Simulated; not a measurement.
# BeSm, r2SCAN: a self-consistent calculation at fixed positions

Program: an electronic-structure code (development build), plane waves with its own PAW datasets. The cell is a known structure type with other elements put in, at an estimated volume. It was generated, and needn't be a real material.

## Input

Lengths are in Å, energies in eV and positions fractional. Keys for the starting density, mixing and convergence are left out.

```yaml
crystal:
  lattice:
    - [3.340482, 0.0, 0.0]
    - [0.0, 3.340482, 0.0]
    - [0.0, 0.0, 3.3801]
  atoms:
    - { symbol: Be, position: [0.0, 0.0, 0.0] }
    - { symbol: Sm, position: [0.5, 0.5, 0.5] }
kpoints:
  mp_grid: { grid: [5, 5, 5], shift: [0.0, 0.0, 0.0] }
magnetization:
  spin_polarized: false
scf:
  occupations: { method: fermi_dirac, width: 0.0153 }
  lower_state_search: "off"
hamiltonian:
  pseudopotentials: { kind: paw }
  xc: r2scan
basis:
  ecutwfc: 500
```

## Result

- Free energy: -8345.4069 eV per cell, -4172.7035 eV per atom (its zero depends on the PAW datasets)
- Energy extrapolated to zero smearing: -8345.3995 eV per cell
- Valence electrons: 18
- k-points at the start of the run: 18
- Spin: not polarised

Electrons near each atom are the smooth valence density's integral over a sphere (radii in Å: Be 1.31, Sm 1.40). The spheres may overlap, only waves up to 11 Å⁻¹ are summed, and the values aren't ionic charges.

| Atom | Electrons |
|---|---|
| Be 1 | 1.75 |
| Sm 2 | 13.83 |

Long-wave Fourier components of the smooth valence density, as its integral over the cell times exp(-iG·r), in electrons:

| h k l | d, Å | Re | Im |
|---|---|---|---|
| 0 0 1 | 3.380 | -8.80 | 0.00 |
| 0 1 0 | 3.341 | -8.76 | 0.00 |
| 1 0 0 | 3.341 | -8.76 | 0.00 |
| 0 1 1 | 2.376 | 6.80 | 0.00 |
| 0 1 -1 | 2.376 | 6.80 | 0.00 |
| 1 0 1 | 2.376 | 6.80 | 0.00 |
| 1 0 -1 | 2.376 | 6.80 | 0.00 |
| 1 1 0 | 2.362 | 6.77 | 0.00 |
| 1 -1 0 | 2.362 | 6.77 | 0.00 |
| 1 1 1 | 1.936 | -4.94 | 0.00 |
| 1 1 -1 | 1.936 | -4.94 | 0.00 |
| 1 -1 1 | 1.936 | -4.94 | 0.00 |
| 1 -1 -1 | 1.936 | -4.94 | 0.00 |
| 0 0 2 | 1.690 | 3.41 | 0.00 |

A later search on this cell and these settings reached a state 240 meV per atom lower, so the state above isn't the ground state.
